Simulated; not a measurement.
# B2Pr2Pd6, PBE: a self-consistent calculation at fixed positions

Program: an electronic-structure code (development build), plane waves with its own PAW datasets. The cell matches entry 1511296 of the Crystallography Open Database, at 0.995 times its volume per atom.

## Input

Lengths are in Å, energies in eV and positions fractional. Keys for the starting density, mixing and convergence are left out.

```yaml
crystal:
  lattice:
    - [8.37387044, 0.0, 0.0]
    - [0.0, 4.18693522, 0.0]
    - [0.0, 0.0, 4.18693522]
  atoms:
    - { symbol: B, position: [0.25, 0.5, 0.5] }
    - { symbol: B, position: [0.75, 0.5, 0.5] }
    - { symbol: Pr, position: [0.0, 0.0, 0.0] }
    - { symbol: Pr, position: [0.5, 0.0, 0.0] }
    - { symbol: Pd, position: [0.0, 0.5, 0.5] }
    - { symbol: Pd, position: [0.5, 0.5, 0.5] }
    - { symbol: Pd, position: [0.25, 0.0, 0.5] }
    - { symbol: Pd, position: [0.75, 0.0, 0.5] }
    - { symbol: Pd, position: [0.25, 0.5, 0.0] }
    - { symbol: Pd, position: [0.75, 0.5, 0.0] }
kpoints:
  mp_grid: { grid: [2, 4, 4], shift: [0.0, 0.5, 0.5] }
magnetization:
  spin_polarized: true
scf:
  occupations: { method: gaussian, width: 0.1029 }
hamiltonian:
  pseudopotentials: { kind: paw }
  xc: pbe
basis:
  ecutwfc: 420
```

## Result

- Free energy: -56021.9864 eV per cell, -5602.1986 eV per atom (its zero depends on the PAW datasets)
- Energy extrapolated to zero smearing: -56021.9518 eV per cell
- Valence electrons: 140
- k-points at the start of the run: 6
- Spin: collinear
- Total spin moment of the cell: about 3.8 μB

Electrons near each atom are the smooth valence density's integral over a sphere (radii in Å: B 1.15, Pr 1.40, Pd 1.40). The spheres may overlap, only waves up to 11 Å⁻¹ are summed, and the values aren't ionic charges. The spin moments are the program's own, from other spheres that don't overlap.

| Atom | Electrons | Spin moment, μB |
|---|---|---|
| B 1 | 3.37 | -0.03 |
| B 2 | 3.37 | -0.03 |
| Pr 3 | 10.60 | 2.04 |
| Pr 4 | 10.60 | 2.04 |
| Pd 5 | 17.66 | -0.04 |
| Pd 6 | 17.66 | -0.04 |
| Pd 7 | 17.66 | -0.05 |
| Pd 8 | 17.66 | -0.05 |
| Pd 9 | 17.66 | -0.05 |
| Pd 10 | 17.66 | -0.05 |

Long-wave Fourier components of the smooth valence density, as its integral over the cell times exp(-iG·r), in electrons:

| h k l | d, Å | Re | Im |
|---|---|---|---|
| 0 0 1 | 4.187 | -16.2 | 0.00 |
| 0 1 0 | 4.187 | -16.2 | 0.00 |
| 2 0 0 | 4.187 | -16.2 | 0.00 |
| 0 1 1 | 2.961 | -9.36 | 0.00 |
| 0 1 -1 | 2.961 | -9.36 | 0.00 |
| 2 0 1 | 2.961 | -9.35 | 0.00 |
| 2 0 -1 | 2.961 | -9.35 | 0.00 |
| 2 1 0 | 2.961 | -9.35 | 0.00 |
| 2 -1 0 | 2.961 | -9.35 | 0.00 |
| 2 1 1 | 2.417 | 62.8 | 0.00 |
| 2 1 -1 | 2.417 | 62.8 | 0.00 |
| 2 -1 1 | 2.417 | 62.8 | 0.00 |
| 2 -1 -1 | 2.417 | 62.8 | 0.00 |
| 0 0 2 | 2.094 | 53.9 | 0.00 |

This state isn't known to be the ground state. An open f shell has many self-consistent states, and a run often ends in a higher one.
